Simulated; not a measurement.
# Ag2Cd4B2S8, a composed functional: a self-consistent calculation at fixed positions

Program: an electronic-structure code (development build), plane waves with its own PAW datasets. The cell is a known structure type with other elements put in, then strained and with its atoms displaced. It was generated, and needn't be a real material.

## Input

Lengths are in Å, energies in eV and positions fractional. Keys for the starting density, mixing and convergence are left out.

```yaml
crystal:
  lattice:
    - [7.716474, 0.052128, -0.182548]
    - [0.044442, 6.861076, 0.165902]
    - [-0.148052, 0.157821, 6.210531]
  atoms:
    - { symbol: Ag, position: [0.003124, 0.331921, 0.518433] }
    - { symbol: Ag, position: [0.49549, 0.67408, 0.980095] }
    - { symbol: Cd, position: [0.24731, 0.831025, 0.496911] }
    - { symbol: Cd, position: [0.261459, 0.165707, 0.010981] }
    - { symbol: Cd, position: [0.738347, 0.825233, 0.495897] }
    - { symbol: Cd, position: [0.74975, 0.195311, 0.023193] }
    - { symbol: B, position: [0.497098, 0.332186, 0.488144] }
    - { symbol: B, position: [0.999231, 0.668068, 0.02357] }
    - { symbol: S, position: [0.255148, 0.177739, 0.40984] }
    - { symbol: S, position: [0.235819, 0.828911, 0.906139] }
    - { symbol: S, position: [0.734144, 0.174998, 0.378835] }
    - { symbol: S, position: [0.79401, 0.82038, 0.898648] }
    - { symbol: S, position: [0.006096, 0.689509, 0.383398] }
    - { symbol: S, position: [0.512017, 0.324695, 0.852792] }
    - { symbol: S, position: [0.483374, 0.64773, 0.394464] }
    - { symbol: S, position: [0.000519, 0.370493, 0.894455] }
kpoints:
  mp_grid: { grid: [3, 3, 3], shift: [0.0, 0.5, 0.0] }
magnetization:
  spin_polarized: false
scf:
  occupations: { method: fermi_dirac }
  lower_state_search: "off"
hamiltonian:
  pseudopotentials: { kind: paw }
  xc: { exchange: r2scan, correlation: pbe }
basis:
  ecutwfc: 500
```

## Result

- Free energy: -55842.6883 eV per cell, -3490.1680 eV per atom (its zero depends on the PAW datasets)
- Energy extrapolated to zero smearing: -55842.6883 eV per cell
- Valence electrons: 172
- k-points at the start of the run: 14
- Spin: not polarised

Electrons near each atom are the smooth valence density's integral over a sphere (radii in Å: Ag 1.40, Cd 1.40, B 1.15, S 1.32). The spheres may overlap, only waves up to 11 Å⁻¹ are summed, and the values aren't ionic charges.

| Atom | Electrons |
|---|---|
| Ag 1 | 18.25 |
| Ag 2 | 18.19 |
| Cd 3 | 19.10 |
| Cd 4 | 18.85 |
| Cd 5 | 18.89 |
| Cd 6 | 19.13 |
| B 7 | 2.21 |
| B 8 | 2.36 |
| S 9 | 5.50 |
| S 10 | 5.51 |
| S 11 | 5.55 |
| S 12 | 5.45 |
| S 13 | 5.58 |
| S 14 | 5.54 |
| S 15 | 5.49 |
| S 16 | 5.48 |

Long-wave Fourier components of the smooth valence density, as its integral over the cell times exp(-iG·r), in electrons:

| h k l | d, Å | Re | Im |
|---|---|---|---|
| 1 0 0 | 7.709 | -1.10 | -1.49 |
| 0 1 0 | 6.854 | 11.9 | 0.16 |
| 0 0 1 | 6.200 | -0.53 | -0.71 |
| 1 1 0 | 5.161 | 0.85 | -24.5 |
| 1 -1 0 | 5.085 | -3.20 | 18.3 |
| 1 0 -1 | 4.949 | -26.9 | 0.76 |
| 1 0 1 | 4.722 | -23.8 | 0.88 |
| 0 1 1 | 4.717 | -3.26 | -30.4 |
| 0 1 -1 | 4.487 | 0.67 | -21.7 |
| 1 -1 -1 | 4.071 | 10.5 | -6.09 |
| 1 1 1 | 3.977 | 16.9 | -2.47 |
| 1 1 -1 | 3.956 | 9.99 | 1.08 |
| 2 0 0 | 3.855 | -28.3 | 0.42 |
| 1 -1 1 | 3.805 | 6.98 | -2.43 |

This state isn't known to be the ground state.
